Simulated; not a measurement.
# CH3Cl, r2SCAN: a self-consistent calculation at fixed positions

Program: an electronic-structure code (development build), plane waves with its own PAW datasets. The system is an isolated atom, molecule or cluster in a periodic box.

## Input

Lengths are in Å, energies in eV and positions fractional. Keys for the starting density, mixing and convergence are left out.

```yaml
crystal:
  lattice:
    - [11.4151, 0.0, 0.0]
    - [0.0, 11.443584, 0.0]
    - [0.0, 0.0, 10.930274]
  atoms:
    - { symbol: C, position: [0.481812261, 0.515105677, 0.479072486] }
    - { symbol: H, position: [0.460366087, 0.499093005, 0.576282105] }
    - { symbol: Cl, position: [0.59427842, 0.404711707, 0.43618357] }
    - { symbol: H, position: [0.40572158, 0.502746695, 0.423717895] }
    - { symbol: H, position: [0.518299157, 0.595288293, 0.466042012] }
kpoints:
  mp_grid: { grid: [1, 1, 1], shift: [0.0, 0.0, 0.0] }
magnetization:
  spin_polarized: false
scf:
  occupations: { method: fermi_dirac }
  lower_state_search: "off"
hamiltonian:
  pseudopotentials: { kind: paw }
  xc: r2scan
basis:
  ecutwfc: 500
```

## Result

- Free energy: -1384.1325 eV per cell, -276.8265 eV per atom (its zero depends on the PAW datasets)
- Energy extrapolated to zero smearing: -1384.1325 eV per cell
- Valence electrons: 14
- k-points at the start of the run: 1
- Spin: not polarised

Electrons near each atom are the smooth valence density's integral over a sphere (radii in Å: C 1.06, H 0.66, Cl 1.28). The spheres may overlap, only waves up to 11 Å⁻¹ are summed, and the values aren't ionic charges.

| Atom | Electrons |
|---|---|
| C 1 | 4.48 |
| H 2 | 0.86 |
| Cl 3 | 6.27 |
| H 4 | 0.91 |
| H 5 | 0.98 |

Long-wave Fourier components of the smooth valence density, as its integral over the cell times exp(-iG·r), in electrons:

| h k l | d, Å | Re | Im |
|---|---|---|---|
| 0 1 0 | 11.444 | -12.0 | -2.97 |
| 1 0 0 | 11.415 | -12.0 | 2.75 |
| 0 0 1 | 10.930 | -12.5 | -3.34 |
| 1 1 0 | 8.082 | 12.4 | 0.23 |
| 1 -1 0 | 8.082 | 8.40 | -4.17 |
| 0 1 1 | 7.904 | 9.58 | 5.23 |
| 0 1 -1 | 7.904 | 12.1 | -0.21 |
| 1 0 1 | 7.895 | 12.1 | 0.35 |
| 1 0 -1 | 7.895 | 9.59 | -5.07 |
| 1 1 1 | 6.498 | -11.1 | -3.10 |
| 1 1 -1 | 6.498 | -11.2 | 2.77 |
| 1 -1 1 | 6.498 | -9.58 | 2.05 |
| 1 -1 -1 | 6.498 | -5.72 | 5.00 |
| 0 2 0 | 5.722 | 7.51 | 4.00 |

This state isn't known to be the ground state.
